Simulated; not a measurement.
# F6NiPd, PBE with spin-orbit coupling: a self-consistent calculation at fixed positions

Program: an electronic-structure code (development build), plane waves with its own PAW datasets. The cell is a known structure type with other elements put in, at an estimated volume. It was generated, and needn't be a real material.

## Input

Lengths are in Å, energies in eV and positions fractional. Keys for the starting density, mixing and convergence are left out.

```yaml
crystal:
  lattice:
    - [0.0, 3.89252241, 3.89252241]
    - [3.89252241, 0.0, 3.89252241]
    - [3.89252241, 3.89252241, 0.0]
  atoms:
    - { symbol: F, position: [0.24491, 0.24491, 0.75509] }
    - { symbol: F, position: [0.75509, 0.75509, 0.24491] }
    - { symbol: F, position: [0.75509, 0.24491, 0.24491] }
    - { symbol: F, position: [0.24491, 0.75509, 0.75509] }
    - { symbol: F, position: [0.24491, 0.75509, 0.24491] }
    - { symbol: F, position: [0.75509, 0.24491, 0.75509] }
    - { symbol: Ni, position: [0.5, 0.5, 0.5], spin: 2, spin_axis: [0.70711, 0.70711, 0.0] }
    - { symbol: Pd, position: [0.0, 0.0, 0.0], spin: 1, spin_axis: [0.70711, 0.70711, 0.0] }
kpoints:
  mp_grid: { grid: [4, 4, 4], shift: [0.0, 0.0, 0.0] }
magnetization:
  noncollinear: true
  spin_orbit: true
scf:
  occupations: { method: gaussian, width: 0.0107 }
hamiltonian:
  pseudopotentials: { kind: paw_fr }
  xc: pbe
basis:
  ecutwfc: 420
```

## Result

- Free energy: -17659.4282 eV per cell, -2207.4285 eV per atom (its zero depends on the PAW datasets)
- Energy extrapolated to zero smearing: -17659.4282 eV per cell
- Valence electrons: 78
- k-points at the start of the run: 18
- Spin: spinor wavefunctions
- Total spin moment of the cell: about (1.4, 1.4, 0.0) μB

Electrons near each atom are the smooth valence density's integral over a sphere (radii in Å: F 0.96, Ni 1.38, Pd 1.40). The spheres may overlap, only waves up to 11 Å⁻¹ are summed, and the values aren't ionic charges. The spin moments are the program's own, under a smooth weight round each atom that overlaps its neighbours', so an atom can show some of a neighbour's spin and they needn't add up to the total.

| Atom | Electrons | Spin moment (x, y, z), μB |
|---|---|---|
| F 1 | 6.72 | 0.07, 0.07, 0.00 |
| F 2 | 6.72 | 0.07, 0.07, 0.00 |
| F 3 | 6.72 | 0.07, 0.07, 0.00 |
| F 4 | 6.72 | 0.07, 0.07, 0.00 |
| F 5 | 6.72 | 0.07, 0.07, 0.00 |
| F 6 | 6.72 | 0.07, 0.07, 0.00 |
| Ni 7 | 17.56 | 1.12, 1.12, 0.00 |
| Pd 8 | 18.13 | 0.10, 0.10, 0.00 |

Long-wave Fourier components of the smooth valence density, as the integral over the cell of the density times exp(-iG·r), in electrons:

| h k l | d, Å | Re | Im |
|---|---|---|---|
| 0 0 1 | 4.495 | 0.07 | 0.00 |
| 0 1 0 | 4.495 | 0.07 | 0.00 |
| 1 0 0 | 4.495 | 0.07 | 0.00 |
| 1 1 1 | 4.495 | 0.07 | 0.00 |
| 0 1 1 | 3.893 | 40.0 | 0.00 |
| 1 0 1 | 3.893 | 40.0 | 0.00 |
| 1 1 0 | 3.893 | 40.0 | 0.00 |
| 0 1 -1 | 2.752 | 13.0 | 0.00 |
| 1 0 -1 | 2.752 | 13.0 | 0.00 |
| 1 1 2 | 2.752 | 13.0 | 0.00 |
| 1 -1 0 | 2.752 | 13.0 | 0.00 |
| 1 2 1 | 2.752 | 13.0 | 0.00 |
| 2 1 1 | 2.752 | 13.0 | 0.00 |
| 0 1 2 | 2.347 | -2.97 | 0.00 |

This state isn't known to be the ground state.
